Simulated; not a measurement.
# LiSn2, PBE: a self-consistent calculation at fixed positions

Program: an electronic-structure code (development build), plane waves with its own PAW datasets. The cell is a known structure type with other elements put in, then strained and with its atoms displaced. It was generated, and needn't be a real material.

## Input

Lengths are in Å, energies in eV and positions fractional. Keys for the starting density, mixing and convergence are left out.

```yaml
crystal:
  lattice:
    - [-0.00635, 3.295248, 3.339567]
    - [3.324183, -0.052451, 3.385667]
    - [3.299352, 3.316517, -0.027619]
  atoms:
    - { symbol: Li, position: [0.481217, 0.510192, 0.505978] }
    - { symbol: Sn, position: [0.996415, 0.000304, 0.00293] }
    - { symbol: Sn, position: [0.265443, 0.242026, 0.24926] }
kpoints:
  mp_grid: { grid: [5, 5, 5], shift: [0.0, 0.5, 0.0] }
magnetization:
  spin_polarized: false
scf:
  occupations: { method: fermi_dirac }
  lower_state_search: "off"
hamiltonian:
  pseudopotentials: { kind: paw }
  xc: pbe
basis:
  ecutwfc: 420
```

## Result

- Free energy: -12253.1397 eV per cell, -4084.3799 eV per atom (its zero depends on the PAW datasets)
- Energy extrapolated to zero smearing: -12253.1025 eV per cell
- Valence electrons: 31
- k-points at the start of the run: 63
- Spin: not polarised

Electrons near each atom are the smooth valence density's integral over a sphere (radii in Å: Li 1.40, Sn 1.40). The spheres may overlap, only waves up to 11 Å⁻¹ are summed, and the values aren't ionic charges.

| Atom | Electrons |
|---|---|
| Li 1 | 2.60 |
| Sn 2 | 12.27 |
| Sn 3 | 12.37 |

Long-wave Fourier components of the smooth valence density, as its integral over the cell times exp(-iG·r), in electrons:

| h k l | d, Å | Re | Im |
|---|---|---|---|
| 0 1 0 | 3.905 | 8.32 | -9.80 |
| 0 0 1 | 3.866 | 7.77 | -9.93 |
| 1 0 0 | 3.834 | 6.74 | -9.77 |
| 1 1 1 | 3.824 | 8.10 | 9.74 |
| 1 1 0 | 3.376 | 1.90 | 0.71 |
| 1 0 1 | 3.331 | 1.92 | 1.02 |
| 0 1 1 | 3.315 | 1.88 | -0.85 |
| 0 1 -1 | 2.398 | 14.6 | 0.36 |
| 1 2 1 | 2.372 | 14.4 | -0.02 |
| 1 -1 0 | 2.361 | 14.3 | -0.49 |
| 1 0 -1 | 2.359 | 14.3 | -0.14 |
| 2 1 1 | 2.346 | 14.2 | -0.51 |
| 1 1 2 | 2.339 | 14.2 | -0.37 |
| 1 2 0 | 2.047 | 3.86 | 5.42 |

This state isn't known to be the ground state.
